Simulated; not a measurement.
# CsPTe6, PBE: a self-consistent calculation at fixed positions

Program: an electronic-structure code (development build), plane waves with its own PAW datasets. The cell is a known structure type with other elements put in, at an estimated volume. It was generated, and needn't be a real material.

## Input

Lengths are in Å, energies in eV and positions fractional. Keys for the starting density, mixing and convergence are left out.

```yaml
crystal:
  lattice:
    - [4.848217, 2.799122, 3.378135]
    - [-4.848217, 2.799122, 3.378135]
    - [0.0, -5.598244, 3.378135]
  atoms:
    - { symbol: Cs, position: [0.5, 0.5, 0.5] }
    - { symbol: P, position: [0.0, 0.0, 0.0] }
    - { symbol: Te, position: [0.1993, 0.2839, 0.9179] }
    - { symbol: Te, position: [0.9179, 0.1993, 0.2839] }
    - { symbol: Te, position: [0.2839, 0.9179, 0.1993] }
    - { symbol: Te, position: [0.8007, 0.7161, 0.0821] }
    - { symbol: Te, position: [0.0821, 0.8007, 0.7161] }
    - { symbol: Te, position: [0.7161, 0.0821, 0.8007] }
kpoints:
  mp_grid: { grid: [3, 3, 3], shift: [0.0, 0.0, 0.0] }
magnetization:
  spin_polarized: false
scf:
  occupations: { method: fermi_dirac }
  lower_state_search: "off"
hamiltonian:
  pseudopotentials: { kind: paw }
  xc: pbe
basis:
  ecutwfc: 420
```

## Result

- Free energy: -48301.4186 eV per cell, -6037.6773 eV per atom (its zero depends on the PAW datasets)
- Energy extrapolated to zero smearing: -48301.3444 eV per cell
- Valence electrons: 110
- k-points at the start of the run: 6
- Spin: not polarised

Electrons near each atom are the smooth valence density's integral over a sphere (radii in Å: Cs 1.40, P 1.39, Te 1.40). The spheres may overlap, only waves up to 11 Å⁻¹ are summed, and the values aren't ionic charges.

| Atom | Electrons |
|---|---|
| Cs 1 | 6.69 |
| P 2 | 6.15 |
| Te 3 | 14.18 |
| Te 4 | 14.18 |
| Te 5 | 14.18 |
| Te 6 | 14.18 |
| Te 7 | 14.18 |
| Te 8 | 14.18 |

Long-wave Fourier components of the smooth valence density, as its integral over the cell times exp(-iG·r), in electrons:

| h k l | d, Å | Re | Im |
|---|---|---|---|
| 0 1 0 | 6.466 | 24.3 | 0.00 |
| 1 0 0 | 6.466 | 24.3 | 0.00 |
| 0 0 1 | 6.466 | 24.3 | 0.00 |
| 1 -1 0 | 4.848 | 8.96 | 0.00 |
| 0 1 -1 | 4.848 | 8.96 | 0.00 |
| 1 0 -1 | 4.848 | 8.96 | 0.00 |
| 0 1 1 | 4.338 | 9.12 | 0.00 |
| 1 0 1 | 4.338 | 9.12 | 0.00 |
| 1 1 0 | 4.338 | 9.12 | 0.00 |
| 1 -1 1 | 3.879 | 11.3 | 0.00 |
| 1 -1 -1 | 3.879 | 11.3 | 0.00 |
| 1 1 -1 | 3.879 | 11.3 | 0.00 |
| 1 1 1 | 3.378 | -51.5 | 0.00 |
| 0 2 0 | 3.233 | -18.5 | 0.00 |

This state isn't known to be the ground state.
